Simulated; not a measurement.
# Mn3, a composed functional: a self-consistent calculation at fixed positions

Program: an electronic-structure code (development build), plane waves with its own PAW datasets. The cell is a crystal's, with a point defect. It was generated, and needn't be a real material.

## Input

Lengths are in Å, energies in eV and positions fractional. Keys for the starting density, mixing and convergence are left out.

```yaml
crystal:
  lattice:
    - [3.80913, 0.037214, 0.003914]
    - [0.037214, 3.798991, -0.024668]
    - [0.003914, -0.024668, 3.815262]
  atoms:
    - { symbol: Mn, position: [0.027874, 0.555605, 0.496876] }
    - { symbol: Mn, position: [0.490926, 0.017617, 0.492358] }
    - { symbol: Mn, position: [0.494485, 0.493762, 0.982705] }
kpoints:
  mp_grid: { grid: [3, 3, 3], shift: [0, 0, 0] }
magnetization:
  spin_polarized: false
scf:
  occupations: { method: fermi_dirac }
hamiltonian:
  pseudopotentials: { kind: paw }
  xc:
    exchange: hjs_pbesol
    correlation: pbesol
    exx: { coeff: 0.159, omega: 0.295 }
basis:
  ecutwfc: 420
```

## Result

The hybrid ran on the mesh above. Its free energy and density were then corrected to a 5×5×5 mesh, by adding the change that a PBEsol run showed between the two meshes.

- Free energy: -11611.3023 eV per cell, -3870.4341 eV per atom (its zero depends on the PAW datasets)
- Valence electrons: 45
- k-points at the start of the run: 14
- Spin: not polarised

Electrons near each atom are the smooth valence density's integral over a sphere (radii in Å: Mn 1.40). The spheres may overlap, only waves up to 11 Å⁻¹ are summed, and the values aren't ionic charges.

| Atom | Electrons |
|---|---|
| Mn 1 | 14.23 |
| Mn 2 | 14.24 |
| Mn 3 | 14.21 |

Long-wave Fourier components of the smooth valence density, as its integral over the cell times exp(-iG·r), in electrons:

| h k l | d, Å | Re | Im |
|---|---|---|---|
| 0 0 1 | 3.815 | -11.7 | 0.50 |
| 1 0 0 | 3.809 | -11.8 | -3.17 |
| 0 1 0 | 3.798 | -11.0 | 2.26 |
| 1 1 0 | 2.716 | -8.28 | 6.10 |
| 0 1 -1 | 2.709 | -10.1 | -1.32 |
| 1 0 1 | 2.698 | -9.36 | 1.15 |
| 1 0 -1 | 2.692 | -9.30 | 2.69 |
| 0 1 1 | 2.674 | -9.85 | -3.94 |
| 1 -1 0 | 2.663 | -9.14 | -3.25 |
| 1 1 -1 | 2.221 | 23.4 | -5.36 |
| 1 1 1 | 2.205 | 23.3 | -2.51 |
| 1 -1 1 | 2.195 | 24.0 | 4.17 |
| 1 -1 -1 | 2.173 | 24.0 | 1.31 |
| 0 0 2 | 1.907 | 21.0 | 2.48 |

This state isn't known to be the ground state.
